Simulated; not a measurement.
# HgClO2, PBE0: a self-consistent calculation at fixed positions

Program: an electronic-structure code (development build), plane waves with its own PAW datasets. The system is an isolated atom, molecule or cluster in a periodic box.

## Input

Lengths are in Å, energies in eV and positions fractional. Keys for the starting density, mixing and convergence are left out.

```yaml
crystal:
  lattice:
    - [15.269192, 0.0, 0.0]
    - [0.0, 15.269192, 0.0]
    - [0.0, 0.0, 15.269192]
  atoms:
    - { symbol: Hg, position: [0.5, 0.5, 0.5] }
    - { symbol: Cl, position: [0.651563672, 0.5, 0.5] }
    - { symbol: O, position: [0.44084617, 0.602457439, 0.5] }
    - { symbol: O, position: [0.44084617, 0.397542561, 0.5] }
kpoints:
  mp_grid: { grid: [1, 1, 1], shift: [0, 0, 0] }
magnetization:
  spin_polarized: false
scf:
  occupations: { method: fermi_dirac, width: 0.0186 }
hamiltonian:
  pseudopotentials: { kind: paw }
  xc: pbe0
total_charge: 1
basis:
  ecutwfc: 420
```

## Result

- Free energy: -16008.2561 eV per cell, -4002.0640 eV per atom (its zero depends on the PAW datasets)
- Valence electrons: 38
- k-points at the start of the run: 1
- Spin: not polarised

Electrons near each atom are the smooth valence density's integral over a sphere (radii in Å: Hg 1.40, Cl 1.28, O 0.95). The spheres may overlap, only waves up to 11 Å⁻¹ are summed, and the values aren't ionic charges.

| Atom | Electrons |
|---|---|
| Hg 1 | 19.16 |
| Cl 2 | 5.99 |
| O 3 | 5.39 |
| O 4 | 5.39 |

Long-wave Fourier components of the smooth valence density, as its integral over the cell times exp(-iG·r), in electrons:

| h k l | d, Å | Re | Im |
|---|---|---|---|
| 0 0 1 | 15.269 | -37.3 | 0.00 |
| 0 1 0 | 15.269 | -34.9 | 0.00 |
| 1 0 0 | 15.269 | -33.8 | 1.08 |
| 0 1 1 | 10.797 | 34.3 | 0.00 |
| 0 1 -1 | 10.797 | 34.3 | 0.00 |
| 1 0 1 | 10.797 | 33.1 | -0.99 |
| 1 0 -1 | 10.797 | 33.1 | -0.99 |
| 1 1 0 | 10.797 | 31.0 | -1.84 |
| 1 -1 0 | 10.797 | 31.0 | -1.84 |
| 1 1 1 | 8.816 | -30.4 | 1.74 |
| 1 1 -1 | 8.816 | -30.4 | 1.74 |
| 1 -1 1 | 8.816 | -30.4 | 1.74 |
| 1 -1 -1 | 8.816 | -30.4 | 1.74 |
| 0 0 2 | 7.635 | 35.2 | 0.00 |

This state isn't known to be the ground state.
